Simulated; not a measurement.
# I2Ca, a composed functional: a self-consistent calculation at fixed positions

Program: an electronic-structure code (development build), plane waves with its own PAW datasets. The cell is a known structure type with other elements put in, at an estimated volume. It was generated, and needn't be a real material.

## Input

Lengths are in Å, energies in eV and positions fractional. Keys for the starting density, mixing and convergence are left out.

```yaml
crystal:
  lattice:
    - [0.0, 5.293805, 0.0]
    - [5.293805, 0.0, 0.0]
    - [2.646903, 2.646903, -6.163128]
  atoms:
    - { symbol: I, position: [0.75, 0.25, 0.5] }
    - { symbol: I, position: [0.25, 0.75, 0.5] }
    - { symbol: Ca, position: [0.0, 0.0, 0.0] }
kpoints:
  mp_grid: { grid: [4, 4, 3], shift: [0.0, 0.0, 0.5] }
magnetization:
  spin_polarized: false
scf:
  occupations: { method: methfessel_paxton, width: 0.0332 }
  lower_state_search: "off"
hamiltonian:
  pseudopotentials: { kind: paw }
  xc: { exchange: r2scan, correlation: pbesol }
basis:
  ecutwfc: 500
```

## Result

- Free energy: -16902.2734 eV per cell, -5634.0911 eV per atom (its zero depends on the PAW datasets)
- Energy extrapolated to zero smearing: -16902.2733 eV per cell
- Valence electrons: 44
- k-points at the start of the run: 17
- Spin: not polarised

Electrons near each atom are the smooth valence density's integral over a sphere (radii in Å: I 1.40, Ca 1.40). The spheres may overlap, only waves up to 11 Å⁻¹ are summed, and the values aren't ionic charges.

| Atom | Electrons |
|---|---|
| I 1 | 15.06 |
| I 2 | 15.06 |
| Ca 3 | 8.07 |

Long-wave Fourier components of the smooth valence density, as the integral over the cell of the density times exp(-iG·r), in electrons:

| h k l | d, Å | Re | Im |
|---|---|---|---|
| 0 0 1 | 6.163 | -22.2 | 0.00 |
| 0 1 0 | 4.864 | 7.23 | 0.00 |
| 0 1 1 | 4.864 | 7.23 | 0.00 |
| 1 0 0 | 4.864 | 7.23 | 0.00 |
| 1 0 1 | 4.864 | 7.23 | 0.00 |
| 1 -1 0 | 3.743 | -17.5 | 0.00 |
| 1 1 1 | 3.743 | -17.5 | 0.00 |
| 0 1 2 | 3.246 | 5.82 | 0.00 |
| 0 1 -1 | 3.246 | 5.82 | 0.00 |
| 1 0 2 | 3.246 | 5.82 | 0.00 |
| 1 0 -1 | 3.246 | 5.82 | 0.00 |
| 1 -1 1 | 3.199 | 27.1 | 0.00 |
| 1 -1 -1 | 3.199 | 27.1 | 0.00 |
| 1 1 0 | 3.199 | 27.1 | 0.00 |

This state isn't known to be the ground state.
